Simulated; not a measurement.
# Ni9Si4Er4, RPBE: a self-consistent calculation at fixed positions

Program: an electronic-structure code (development build), plane waves with its own PAW datasets. The system is an isolated atom, molecule or cluster in a periodic box.

## Input

Lengths are in Å, energies in eV and positions fractional. Keys for the starting density, mixing and convergence are left out.

```yaml
crystal:
  lattice:
    - [18.482304, 0.0, 0.0]
    - [0.0, 17.137957, 0.0]
    - [0.0, 0.0, 17.635931]
  atoms:
    - { symbol: Ni, position: [0.531877907, 0.627195114, 0.663848917] }
    - { symbol: Si, position: [0.557404932, 0.565359814, 0.429788593] }
    - { symbol: Ni, position: [0.679242517, 0.552212927, 0.418310386] }
    - { symbol: Ni, position: [0.605850048, 0.586973614, 0.535422744] }
    - { symbol: Si, position: [0.543945257, 0.511309951, 0.620048963] }
    - { symbol: Si, position: [0.377866255, 0.504462699, 0.507674599] }
    - { symbol: Ni, position: [0.501568375, 0.487808549, 0.499744525] }
    - { symbol: Ni, position: [0.42615617, 0.529273646, 0.621129177] }
    - { symbol: Er, position: [0.455789422, 0.65408144, 0.511357605] }
    - { symbol: Ni, position: [0.320757483, 0.421679893, 0.585700303] }
    - { symbol: Ni, position: [0.573864557, 0.449710055, 0.375205446] }
    - { symbol: Si, position: [0.514771983, 0.364895596, 0.458815558] }
    - { symbol: Er, position: [0.647152931, 0.420166445, 0.528749888] }
    - { symbol: Ni, position: [0.471327209, 0.34591856, 0.336151083] }
    - { symbol: Ni, position: [0.394835346, 0.384164433, 0.465204246] }
    - { symbol: Er, position: [0.427725157, 0.507084851, 0.348634284] }
    - { symbol: Er, position: [0.473019467, 0.356071578, 0.613743745] }
kpoints:
  mp_grid: { grid: [1, 1, 1], shift: [0.0, 0.0, 0.0] }
magnetization:
  spin_polarized: false
scf:
  occupations: { method: fermi_dirac }
  lower_state_search: "off"
hamiltonian:
  pseudopotentials: { kind: paw }
  xc: rpbe
basis:
  ecutwfc: 420
```

## Result

- Free energy: -103539.4862 eV per cell, -6090.5580 eV per atom (its zero depends on the PAW datasets)
- Energy extrapolated to zero smearing: -103538.1101 eV per cell
- Valence electrons: 266
- k-points at the start of the run: 1
- Spin: not polarised

Electrons near each atom are the smooth valence density's integral over a sphere (radii in Å: Ni 1.38, Si 1.40, Er 1.40). The spheres may overlap, only waves up to 11 Å⁻¹ are summed, and the values aren't ionic charges.

| Atom | Electrons |
|---|---|
| Ni 1 | 17.38 |
| Si 2 | 4.07 |
| Ni 3 | 17.31 |
| Ni 4 | 17.75 |
| Si 5 | 3.78 |
| Si 6 | 3.69 |
| Ni 7 | 18.36 |
| Ni 8 | 17.67 |
| Er 9 | 20.02 |
| Ni 10 | 17.31 |
| Ni 11 | 17.59 |
| Si 12 | 3.62 |
| Er 13 | 20.01 |
| Ni 14 | 17.27 |
| Ni 15 | 17.64 |
| Er 16 | 20.00 |
| Er 17 | 20.01 |

Long-wave Fourier components of the smooth valence density, as its integral over the cell times exp(-iG·r), in electrons:

| h k l | d, Å | Re | Im |
|---|---|---|---|
| 1 0 0 | 18.482 | -217 | -1.04 |
| 0 0 1 | 17.636 | -213 | 2.26 |
| 0 1 0 | 17.138 | -216 | -20.4 |
| 1 0 1 | 12.759 | 180 | -4.73 |
| 1 0 -1 | 12.759 | 162 | -0.94 |
| 1 1 0 | 12.567 | 157 | 11.8 |
| 1 -1 0 | 12.567 | 190 | -17.3 |
| 0 1 1 | 12.291 | 159 | 15.7 |
| 0 1 -1 | 12.291 | 189 | 13.0 |
| 1 1 1 | 10.234 | -116 | -6.22 |
| 1 1 -1 | 10.234 | -133 | 0.02 |
| 1 -1 1 | 10.234 | -178 | 15.8 |
| 1 -1 -1 | 10.234 | -123 | 14.4 |
| 2 0 0 | 9.241 | 111 | 11.4 |

This state isn't known to be the ground state.
